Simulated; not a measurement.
# B3N6Li5Ge, r2SCAN: a self-consistent calculation at fixed positions

Program: an electronic-structure code (development build), plane waves with its own PAW datasets. The cell is a crystal's, with a point defect. It was generated, and needn't be a real material.

## Input

Lengths are in Å, energies in eV and positions fractional. Keys for the starting density, mixing and convergence are left out.

```yaml
crystal:
  lattice:
    - [-3.285777, 3.288576, 3.281534]
    - [3.292053, -3.292555, 3.291789]
    - [3.280011, 3.286788, -3.285513]
  atoms:
    - { symbol: B, position: [0.995288, 0.496956, 0.495084] }
    - { symbol: B, position: [0.504288, 0.00088, 0.500566] }
    - { symbol: B, position: [0.507377, 0.502427, 0.005272] }
    - { symbol: "N", position: [0.999497, 0.320684, 0.317949] }
    - { symbol: "N", position: [0.317366, 0.995552, 0.31701] }
    - { symbol: "N", position: [0.001074, 0.681753, 0.681704] }
    - { symbol: "N", position: [0.686265, 4.0e-05, 0.684723] }
    - { symbol: "N", position: [0.322302, 0.323171, 0.002366] }
    - { symbol: "N", position: [0.680935, 0.680859, 0.998412] }
    - { symbol: Li, position: [0.997355, 0.998559, 0.001044] }
    - { symbol: Li, position: [0.499517, 0.495722, 0.4983] }
    - { symbol: Li, position: [0.501682, 0.996409, 0.999313] }
    - { symbol: Li, position: [0.000413, 0.000505, 0.499044] }
    - { symbol: Li, position: [0.002594, 0.503054, 0.00175] }
    - { symbol: Ge, position: [0.193234, 0.470342, 0.743018] }
kpoints:
  mp_grid: { grid: [4, 4, 4], shift: [0.5, 0.5, 0.5] }
magnetization:
  spin_polarized: true
scf:
  occupations: { method: fermi_dirac }
hamiltonian:
  pseudopotentials: { kind: paw }
  xc: r2scan
total_charge: -1
basis:
  ecutwfc: 500
```

## Result

- Free energy: -8095.5866 eV per cell, -539.7058 eV per atom (its zero depends on the PAW datasets)
- Energy extrapolated to zero smearing: -8095.5555 eV per cell
- Valence electrons: 69
- k-points at the start of the run: 32
- Spin: collinear, with every site's spin moment under 0.01 μB

Electrons near each atom are the smooth valence density's integral over a sphere (radii in Å: B 1.15, N 1.02, Li 1.40, Ge 1.40). The spheres may overlap, only waves up to 11 Å⁻¹ are summed, and the values aren't ionic charges.

| Atom | Electrons |
|---|---|
| B 1 | 6.52 |
| B 2 | 5.57 |
| B 3 | 6.12 |
| N 4 | 5.39 |
| N 5 | 5.32 |
| N 6 | 5.39 |
| N 7 | 5.30 |
| N 8 | 5.39 |
| N 9 | 5.34 |
| Li 10 | 3.65 |
| Li 11 | 2.85 |
| Li 12 | 2.88 |
| Li 13 | 3.01 |
| Li 14 | 3.15 |
| Ge 15 | 14.62 |

Long-wave Fourier components of the smooth valence density, as its integral over the cell times exp(-iG·r), in electrons:

| h k l | d, Å | Re | Im |
|---|---|---|---|
| 1 -1 0 | 4.652 | -0.27 | 11.6 |
| 0 1 0 | 4.652 | -9.54 | -1.92 |
| 0 1 -1 | 4.652 | -0.02 | 11.6 |
| 1 0 0 | 4.646 | 5.79 | -10.6 |
| 0 0 1 | 4.644 | 1.38 | 11.4 |
| 1 0 -1 | 4.643 | -9.02 | -3.52 |
| 1 -1 1 | 3.288 | -1.05 | -1.92 |
| 1 1 -1 | 3.287 | 18.1 | 4.95 |
| 1 -1 -1 | 3.286 | 19.3 | 1.23 |
| 1 -2 1 | 2.688 | -0.23 | 0.38 |
| 0 2 -1 | 2.687 | -6.04 | -8.51 |
| 1 -2 0 | 2.687 | -9.07 | -8.79 |
| 2 -1 0 | 2.684 | -1.57 | 4.79 |
| 1 1 0 | 2.683 | -13.2 | 7.86 |

This state isn't known to be the ground state.
